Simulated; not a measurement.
# O2Eu2SeZn13Co, PBE: a self-consistent calculation at fixed positions

Program: an electronic-structure code (development build), plane waves with its own PAW datasets. The cell is a stack of two films. It was generated, and needn't be a real material.

## Input

Lengths are in Å, energies in eV and positions fractional. Keys for the starting density, mixing and convergence are left out.

```yaml
crystal:
  lattice:
    - [7.017869, -0.001945, 0.034445]
    - [-0.391511, 4.562115, -0.010123]
    - [0.051269, -0.018751, 10.425646]
  atoms:
    - { symbol: O, position: [0.624699, 0.422176, 0.16871] }
    - { symbol: O, position: [0.387253, 0.922601, 0.072889] }
    - { symbol: Eu, position: [0.297729, 0.408265, 0.168901] }
    - { symbol: Eu, position: [0.712022, 0.921765, 0.075529] }
    - { symbol: Se, position: [0.010085, 0.926205, 0.248269] }
    - { symbol: Zn, position: [0.668236, 0.13373, 0.63004] }
    - { symbol: Zn, position: [0.457716, 0.481949, 0.545002] }
    - { symbol: Zn, position: [0.177848, 0.437667, 0.818846] }
    - { symbol: Zn, position: [0.396516, 0.060239, 0.889064] }
    - { symbol: Co, position: [0.736052, 0.312278, 0.401521] }
    - { symbol: Zn, position: [0.879703, 0.618024, 0.610035] }
    - { symbol: Zn, position: [0.401511, 0.987309, 0.392482] }
    - { symbol: Zn, position: [0.944962, 0.920733, 0.79588] }
    - { symbol: Zn, position: [0.088014, 0.599039, 0.399335] }
    - { symbol: Zn, position: [0.073901, 0.205494, 0.543251] }
    - { symbol: Zn, position: [0.804954, 0.390971, 0.883855] }
    - { symbol: Zn, position: [0.542451, 0.723107, 0.764987] }
    - { symbol: Zn, position: [0.246499, 0.882882, 0.662898] }
    - { symbol: Zn, position: [0.763615, 0.827159, 0.390923] }
kpoints:
  mp_grid: { grid: [3, 4, 2], shift: [0.0, 0.5, 0.0] }
magnetization:
  spin_polarized: false
scf:
  occupations: { method: fermi_dirac }
  lower_state_search: "off"
hamiltonian:
  pseudopotentials: { kind: paw }
  xc: pbe
basis:
  ecutwfc: 420
```

## Result

- Free energy: -72398.8927 eV per cell, -3810.4680 eV per atom (its zero depends on the PAW datasets)
- Energy extrapolated to zero smearing: -72397.9701 eV per cell
- Valence electrons: 235
- k-points at the start of the run: 12
- Spin: not polarised

Electrons near each atom are the smooth valence density's integral over a sphere (radii in Å: O 0.95, Eu 1.40, Se 1.40, Zn 1.40, Co 1.39). The spheres may overlap, only waves up to 11 Å⁻¹ are summed, and the values aren't ionic charges.

| Atom | Electrons |
|---|---|
| O 1 | 5.52 |
| O 2 | 5.60 |
| Eu 3 | 14.70 |
| Eu 4 | 14.76 |
| Se 5 | 15.26 |
| Zn 6 | 11.33 |
| Zn 7 | 11.22 |
| Zn 8 | 11.16 |
| Zn 9 | 11.39 |
| Co 10 | 16.59 |
| Zn 11 | 11.41 |
| Zn 12 | 11.11 |
| Zn 13 | 11.30 |
| Zn 14 | 11.58 |
| Zn 15 | 11.34 |
| Zn 16 | 11.18 |
| Zn 17 | 11.42 |
| Zn 18 | 11.39 |
| Zn 19 | 11.68 |

Long-wave Fourier components of the smooth valence density, as its integral over the cell times exp(-iG·r), in electrons:

| h k l | d, Å | Re | Im |
|---|---|---|---|
| 0 0 1 | 10.425 | -28.8 | 4.88 |
| 1 0 0 | 6.992 | -0.15 | 13.2 |
| 1 0 1 | 5.832 | -8.94 | -8.33 |
| 1 0 -1 | 5.782 | -16.2 | -4.79 |
| 0 0 2 | 5.213 | -8.61 | 8.23 |
| 0 1 0 | 4.562 | 12.3 | 2.95 |
| 1 0 2 | 4.198 | -22.5 | 25.0 |
| 0 1 -1 | 4.185 | 13.0 | 4.93 |
| 0 1 1 | 4.174 | 7.48 | -1.20 |
| 1 0 -2 | 4.160 | -5.08 | 1.88 |
| 1 -1 0 | 3.980 | -2.66 | -4.42 |
| 1 -1 1 | 3.729 | 5.22 | 1.91 |
| 1 -1 -1 | 3.708 | 11.7 | 23.2 |
| 1 1 0 | 3.679 | -2.26 | 10.2 |

This state isn't known to be the ground state.
